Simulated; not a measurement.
# N2SbTb2, PBE +U: a self-consistent calculation at fixed positions

Program: an electronic-structure code (development build), plane waves with its own PAW datasets. The cell is a known structure type with other elements put in, at an estimated volume. It was generated, and needn't be a real material.

## Input

Lengths are in Å, energies in eV and positions fractional. Keys for the starting density, mixing and convergence are left out.

```yaml
crystal:
  lattice:
    - [0.0, 3.94216692, 0.0]
    - [3.94216692, 0.0, 0.0]
    - [1.97108396, 1.97108396, -6.6059771]
  atoms:
    - { symbol: "N", position: [0.25, 0.75, 0.5] }
    - { symbol: "N", position: [0.75, 0.25, 0.5] }
    - { symbol: Sb, position: [0.0, 0.0, 0.0] }
    - { symbol: Tb, position: [0.344, 0.344, 0.312], spin: 6.0 }
    - { symbol: Tb, position: [0.656, 0.656, 0.688], spin: 6.0 }
kpoints:
  mp_grid: { grid: [5, 5, 3], shift: [0.0, 0.0, 0.0] }
magnetization:
  spin_polarized: true
scf:
  occupations: { method: tetrahedron }
hamiltonian:
  pseudopotentials: { kind: paw }
  xc: pbe
  hubbard:
    projectors: all-electron-ortho-atomic
    sites: [{ species: Tb, l: f, u_eff: 4.32 }]
basis:
  ecutwfc: 420
```

## Result

- Free energy: -27142.7815 eV per cell, -5428.5563 eV per atom (its zero depends on the PAW datasets)
- Valence electrons: 63
- k-points at the start of the run: 38 (the crystal's symmetry wasn't imposed)
- Spin: collinear
- Total spin moment of the cell: about 10.6 μB

Electrons near each atom are the smooth valence density's integral over a sphere (radii in Å: N 1.02, Sb 1.40, Tb 1.40). The spheres may overlap, only waves up to 11 Å⁻¹ are summed, and the values aren't ionic charges. The spin moments are the program's own, from other spheres that don't overlap.

| Atom | Electrons | Spin moment, μB |
|---|---|---|
| N 1 | 4.73 | -0.50 |
| N 2 | 4.73 | -0.50 |
| Sb 3 | 13.03 | -0.24 |
| Tb 4 | 16.84 | 5.87 |
| Tb 5 | 16.84 | 5.87 |

Long-wave Fourier components of the smooth valence density, as its integral over the cell times exp(-iG·r), in electrons:

| h k l | d, Å | Re | Im |
|---|---|---|---|
| 0 0 1 | 6.606 | -8.95 | 0.00 |
| 0 1 1 | 3.778 | -4.41 | 0.00 |
| 1 0 1 | 3.778 | -4.42 | 0.00 |
| 0 1 0 | 3.778 | -4.41 | 0.00 |
| 1 0 0 | 3.778 | -4.41 | 0.00 |
| 0 0 2 | 3.303 | -0.56 | 0.00 |
| 0 1 2 | 2.937 | 30.9 | 0.00 |
| 1 0 2 | 2.937 | 30.9 | 0.00 |
| 0 1 -1 | 2.937 | 30.9 | 0.00 |
| 1 0 -1 | 2.937 | 30.9 | 0.00 |
| 1 -1 0 | 2.788 | 23.4 | 0.00 |
| 1 1 1 | 2.788 | 23.4 | 0.00 |
| 1 1 2 | 2.568 | 5.93 | 0.00 |
| 1 -1 1 | 2.568 | 5.92 | 0.00 |

This state isn't known to be the ground state. An open f shell has many self-consistent states, and a run often ends in a higher one.
